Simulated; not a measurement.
# O8Cr2Fe2P2, PBE +U: a self-consistent calculation at fixed positions

Program: an electronic-structure code (development build), plane waves with its own PAW datasets. The cell is a known structure type with other elements put in, then strained and with its atoms displaced. It was generated, and needn't be a real material.

## Input

Lengths are in Å, energies in eV and positions fractional. Keys for the starting density, mixing and convergence are left out.

```yaml
crystal:
  lattice:
    - [2.808474, 4.197978, 0.012775]
    - [2.78697, -4.183594, -0.003627]
    - [-0.0102, -0.012234, -6.249656]
  atoms:
    - { symbol: O, position: [0.68185, 0.768323, 0.755461] }
    - { symbol: O, position: [0.274081, 0.232227, 0.237152] }
    - { symbol: O, position: [0.760475, 0.698038, 0.262651] }
    - { symbol: O, position: [0.245349, 0.315674, 0.737908] }
    - { symbol: Cr, position: [0.666842, 0.334423, 0.738117] }
    - { symbol: Cr, position: [0.333128, 0.689833, 0.265237] }
    - { symbol: Fe, position: [0.013563, 0.990548, 0.006974] }
    - { symbol: Fe, position: [0.998054, 0.998119, 0.497506] }
    - { symbol: P, position: [0.351076, 0.650869, 0.750978] }
    - { symbol: P, position: [0.656017, 0.352001, 0.238123] }
    - { symbol: O, position: [0.234885, 0.750693, 0.957151] }
    - { symbol: O, position: [0.776565, 0.255266, 0.451312] }
    - { symbol: O, position: [0.722986, 0.22549, 0.036467] }
    - { symbol: O, position: [0.244515, 0.746118, 0.547148] }
kpoints:
  mp_grid: { grid: [4, 4, 3], shift: [0.5, 0.0, 0.0] }
magnetization:
  spin_polarized: true
scf:
  occupations: { method: fermi_dirac, width: 0.0605 }
hamiltonian:
  pseudopotentials: { kind: paw }
  xc: pbe
  hubbard:
    projectors: all-electron-ortho-atomic
    sites:
      - { species: Cr, l: d, u: 2.88, j: 0.41 }
      - { species: Fe, l: d, u: 4.68, j: 0.89 }
basis:
  ecutwfc: 420
```

## Result

- Free energy: -21761.3339 eV per cell, -1554.3810 eV per atom (its zero depends on the PAW datasets)
- Energy extrapolated to zero smearing: -21761.3204 eV per cell
- Valence electrons: 118
- k-points at the start of the run: 24
- Spin: collinear
- Total spin moment of the cell: about -2.0 μB

Electrons near each atom are the smooth valence density's integral over a sphere (radii in Å: O 0.95, Cr 1.40, Fe 1.40, P 1.39). The spheres may overlap, only waves up to 11 Å⁻¹ are summed, and the values aren't ionic charges. The spin moments are the program's own, from other spheres that don't overlap.

| Atom | Electrons | Spin moment, μB |
|---|---|---|
| O 1 | 5.92 | -0.01 |
| O 2 | 5.74 | 0.00 |
| O 3 | 5.85 | 0.00 |
| O 4 | 5.91 | 0.00 |
| Cr 5 | 13.55 | -3.25 |
| Cr 6 | 13.59 | -3.07 |
| Fe 7 | 15.55 | 2.97 |
| Fe 8 | 15.49 | 3.03 |
| P 9 | 9.58 | 0.00 |
| P 10 | 8.29 | -0.01 |
| O 11 | 5.93 | 0.02 |
| O 12 | 5.88 | 0.01 |
| O 13 | 5.95 | 0.00 |
| O 14 | 6.00 | 0.01 |

Long-wave Fourier components of the smooth valence density, as its integral over the cell times exp(-iG·r), in electrons:

| h k l | d, Å | Re | Im |
|---|---|---|---|
| 0 0 1 | 6.250 | -1.93 | -0.62 |
| 1 0 0 | 4.665 | 10.3 | -1.53 |
| 0 1 0 | 4.643 | 11.5 | 1.98 |
| 1 -1 0 | 4.191 | 10.3 | -1.20 |
| 1 0 -1 | 3.747 | 8.09 | 1.17 |
| 1 0 1 | 3.729 | -9.56 | -3.36 |
| 0 1 -1 | 3.728 | -7.24 | 2.70 |
| 0 1 1 | 3.726 | 11.3 | -2.80 |
| 1 -1 -1 | 3.487 | -5.13 | -3.01 |
| 1 -1 1 | 3.474 | 6.09 | -3.31 |
| 0 0 2 | 3.125 | -1.67 | -0.48 |
| 1 1 0 | 2.798 | 42.6 | -0.97 |
| 1 0 -2 | 2.602 | 33.1 | -0.72 |
| 0 1 -2 | 2.593 | 36.0 | 0.74 |

This state isn't known to be the ground state.
